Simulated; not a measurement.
# Cu2S2Fe2O2, PBE +U: a self-consistent calculation at fixed positions

Program: an electronic-structure code (development build), plane waves with its own PAW datasets. The cell is strained, with displaced atoms. It was generated, and needn't be a real material.

## Input

Lengths are in Å, energies in eV and positions fractional. Keys for the starting density, mixing and convergence are left out.

```yaml
crystal:
  lattice:
    - [3.877994, 0.001789, 0.000942]
    - [0.001789, 3.882923, -0.004855]
    - [0.00213, -0.010982, 8.777297]
  atoms:
    - { symbol: Cu, position: [0.755928, 0.252271, 0.495627] }
    - { symbol: Cu, position: [0.259394, 0.732329, 0.503534] }
    - { symbol: S, position: [0.257725, 0.250439, 0.342683] }
    - { symbol: S, position: [0.749056, 0.750527, 0.652821] }
    - { symbol: Fe, position: [0.260734, 0.744267, 0.001692] }
    - { symbol: Fe, position: [0.741978, 0.236432, 0.996811] }
    - { symbol: O, position: [0.255883, 0.241658, 0.923929] }
    - { symbol: O, position: [0.749424, 0.743659, 0.077726] }
kpoints:
  mp_grid: { grid: [5, 5, 2], shift: [0.5, 0.0, 0.5] }
magnetization:
  spin_polarized: true
scf:
  occupations: { method: fermi_dirac }
hamiltonian:
  pseudopotentials: { kind: paw }
  xc: pbe
  hubbard:
    projectors: all-electron-ortho-atomic
    sites:
      - { species: Cu, l: d, u_eff: 4.29 }
      - { species: Fe, l: d, u_eff: 5.68 }
basis:
  ecutwfc: 420
```

## Result

- Free energy: -25143.8668 eV per cell, -3142.9834 eV per atom (its zero depends on the PAW datasets)
- Energy extrapolated to zero smearing: -25143.7819 eV per cell
- Valence electrons: 94
- k-points at the start of the run: 25
- Spin: collinear
- Total spin moment of the cell: about 0.0 μB

Electrons near each atom are the smooth valence density's integral over a sphere (radii in Å: Cu 1.40, S 1.32, Fe 1.40, O 0.95). The spheres may overlap, only waves up to 11 Å⁻¹ are summed, and the values aren't ionic charges. The spin moments are the program's own, from other spheres that don't overlap.

| Atom | Electrons | Spin moment, μB |
|---|---|---|
| Cu 1 | 18.66 | 0.00 |
| Cu 2 | 18.67 | 0.00 |
| S 3 | 5.23 | 0.00 |
| S 4 | 5.25 | 0.00 |
| Fe 5 | 15.45 | -3.34 |
| Fe 6 | 15.46 | 3.33 |
| O 7 | 5.69 | 0.00 |
| O 8 | 5.68 | 0.00 |

Long-wave Fourier components of the smooth valence density, as its integral over the cell times exp(-iG·r), in electrons:

| h k l | d, Å | Re | Im |
|---|---|---|---|
| 0 0 1 | 8.777 | -2.05 | -0.10 |
| 0 0 2 | 4.389 | 62.4 | 0.27 |
| 0 1 0 | 3.883 | -1.31 | -0.05 |
| 1 0 0 | 3.878 | -2.27 | 0.04 |
| 0 1 -1 | 3.554 | 3.78 | -0.19 |
| 1 0 1 | 3.548 | -1.56 | -0.10 |
| 0 1 1 | 3.548 | 1.45 | 0.26 |
| 1 0 -1 | 3.547 | -0.83 | -0.10 |
| 0 0 3 | 2.926 | -0.76 | 0.27 |
| 0 1 -2 | 2.912 | -15.1 | -0.42 |
| 1 0 2 | 2.907 | 8.00 | -0.09 |
| 1 0 -2 | 2.905 | -11.4 | 0.22 |
| 0 1 2 | 2.905 | 12.6 | 0.44 |
| 1 1 0 | 2.745 | 36.4 | 0.98 |

This state isn't known to be the ground state.
